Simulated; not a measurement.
# H12Cl, PBE: a self-consistent calculation at fixed positions

Program: an electronic-structure code (development build), plane waves with its own PAW datasets. The cell is strained, with displaced atoms. It was generated, and needn't be a real material.

## Input

Lengths are in Å, energies in eV and positions fractional. Keys for the starting density, mixing and convergence are left out.

```yaml
crystal:
  lattice:
    - [-0.014252, 2.831653, 2.766174]
    - [2.752093, -0.038242, 2.790164]
    - [2.747608, 2.851158, -0.033757]
  atoms:
    - { symbol: H, position: [0.975993, 0.004894, 0.328092] }
    - { symbol: H, position: [0.321624, 0.668239, 0.014234] }
    - { symbol: H, position: [0.981929, 0.024243, 0.672153] }
    - { symbol: H, position: [0.677011, 0.331105, 0.993756] }
    - { symbol: H, position: [0.315522, 0.014063, 0.010842] }
    - { symbol: H, position: [0.005003, 0.330942, 0.672935] }
    - { symbol: H, position: [0.667882, 0.978268, 0.014951] }
    - { symbol: H, position: [0.007754, 0.682531, 0.320144] }
    - { symbol: H, position: [0.33641, 0.990424, 0.669066] }
    - { symbol: H, position: [0.999859, 0.322844, 0.010321] }
    - { symbol: H, position: [0.668318, 0.991731, 0.329619] }
    - { symbol: H, position: [0.007378, 0.664811, 0.99573] }
    - { symbol: Cl, position: [0.997528, 0.001539, 0.005183] }
kpoints:
  mp_grid: { grid: [6, 6, 6], shift: [0.0, 0.5, 0.5] }
magnetization:
  spin_polarized: false
scf:
  occupations: { method: fermi_dirac, width: 0.0266 }
  lower_state_search: "off"
hamiltonian:
  pseudopotentials: { kind: paw }
  xc: pbe
basis:
  ecutwfc: 420
```

## Result

- Free energy: -1238.5862 eV per cell, -95.2759 eV per atom (its zero depends on the PAW datasets)
- Energy extrapolated to zero smearing: -1238.5843 eV per cell
- Valence electrons: 19
- k-points at the start of the run: 108
- Spin: not polarised

Electrons near each atom are the smooth valence density's integral over a sphere (radii in Å: H 0.66, Cl 1.28). The spheres may overlap, only waves up to 11 Å⁻¹ are summed, and the values aren't ionic charges.

| Atom | Electrons |
|---|---|
| H 1 | 1.00 |
| H 2 | 0.90 |
| H 3 | 0.91 |
| H 4 | 0.92 |
| H 5 | 0.92 |
| H 6 | 0.88 |
| H 7 | 0.87 |
| H 8 | 0.95 |
| H 9 | 0.89 |
| H 10 | 0.96 |
| H 11 | 0.94 |
| H 12 | 0.90 |
| Cl 13 | 10.27 |

Long-wave Fourier components of the smooth valence density, as its integral over the cell times exp(-iG·r), in electrons:

| h k l | d, Å | Re | Im |
|---|---|---|---|
| 0 1 0 | 3.262 | 5.98 | -0.06 |
| 0 0 1 | 3.255 | 6.00 | -0.30 |
| 1 0 0 | 3.226 | 5.95 | 0.13 |
| 1 1 1 | 3.204 | 5.87 | -0.16 |
| 1 0 1 | 2.860 | 3.56 | -0.16 |
| 1 1 0 | 2.795 | 3.31 | 0.03 |
| 0 1 1 | 2.757 | 3.28 | -0.22 |
| 0 1 -1 | 2.020 | 0.15 | 0.16 |
| 1 -1 0 | 1.992 | 0.29 | 0.27 |
| 2 1 1 | 1.979 | 0.29 | -0.18 |
| 1 1 2 | 1.978 | 0.10 | -0.14 |
| 1 0 -1 | 1.966 | 0.36 | 0.01 |
| 1 2 1 | 1.959 | 0.23 | 0.04 |
| 1 -1 1 | 1.728 | -0.19 | -0.12 |

This state isn't known to be the ground state.
